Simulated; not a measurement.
# Y3Hg4, PBEsol: a self-consistent calculation at fixed positions

Program: an electronic-structure code (development build), plane waves with its own PAW datasets. The cell is a crystal's, with a point defect. It was generated, and needn't be a real material.

## Input

Lengths are in Å, energies in eV and positions fractional. Keys for the starting density, mixing and convergence are left out.

```yaml
crystal:
  lattice:
    - [7.458334, 3.760383, -0.205173]
    - [0.033234, 7.454298, -0.023841]
    - [-0.096626, -0.01192, 3.682731]
  atoms:
    - { symbol: "Y", position: [0.008244, 0.014277, 0.979247] }
    - { symbol: "Y", position: [0.003071, 0.518418, 0.002402] }
    - { symbol: "Y", position: [0.484649, 0.250236, 0.989608] }
    - { symbol: Hg, position: [0.253688, 0.120391, 0.501534] }
    - { symbol: Hg, position: [0.230935, 0.62195, 0.523076] }
    - { symbol: Hg, position: [0.74994, 0.374342, 0.504945] }
    - { symbol: Hg, position: [0.747537, 0.859387, 0.485826] }
kpoints:
  mp_grid: { grid: [3, 3, 5], shift: [0.5, 0.5, 0.0] }
magnetization:
  spin_polarized: false
scf:
  occupations: { method: fermi_dirac, width: 0.0509 }
  lower_state_search: "off"
hamiltonian:
  pseudopotentials: { kind: paw }
  xc: pbesol
basis:
  ecutwfc: 420
```

## Result

- Free energy: -66059.5323 eV per cell, -9437.0760 eV per atom (its zero depends on the PAW datasets)
- Energy extrapolated to zero smearing: -66059.4985 eV per cell
- Valence electrons: 113
- k-points at the start of the run: 23
- Spin: not polarised

Electrons near each atom are the smooth valence density's integral over a sphere (radii in Å: Y 1.40, Hg 1.40). The spheres may overlap, only waves up to 11 Å⁻¹ are summed, and the values aren't ionic charges.

| Atom | Electrons |
|---|---|
| Y 1 | 8.78 |
| Y 2 | 8.83 |
| Y 3 | 8.77 |
| Hg 4 | 18.63 |
| Hg 5 | 18.66 |
| Hg 6 | 18.57 |
| Hg 7 | 18.59 |

Long-wave Fourier components of the smooth valence density, as its integral over the cell times exp(-iG·r), in electrons:

| h k l | d, Å | Re | Im |
|---|---|---|---|
| 1 0 0 | 7.434 | 10.9 | -1.45 |
| 1 1 0 | 6.687 | -4.02 | 9.06 |
| 0 1 0 | 6.640 | -1.13 | -7.53 |
| 2 1 0 | 4.144 | 5.35 | -5.00 |
| 1 -1 0 | 4.111 | -0.10 | -9.88 |
| 1 2 0 | 3.727 | -38.8 | -8.52 |
| 2 0 0 | 3.717 | -38.6 | -2.91 |
| 0 0 1 | 3.679 | -38.6 | 2.56 |
| 1 0 -1 | 3.368 | 1.75 | -1.72 |
| 2 2 0 | 3.343 | 4.64 | -4.52 |
| 0 2 0 | 3.320 | 3.93 | -2.59 |
| 1 1 -1 | 3.263 | 2.43 | 2.53 |
| 0 1 1 | 3.243 | 1.10 | -7.72 |
| 1 0 1 | 3.231 | 7.33 | -0.60 |

This state isn't known to be the ground state.
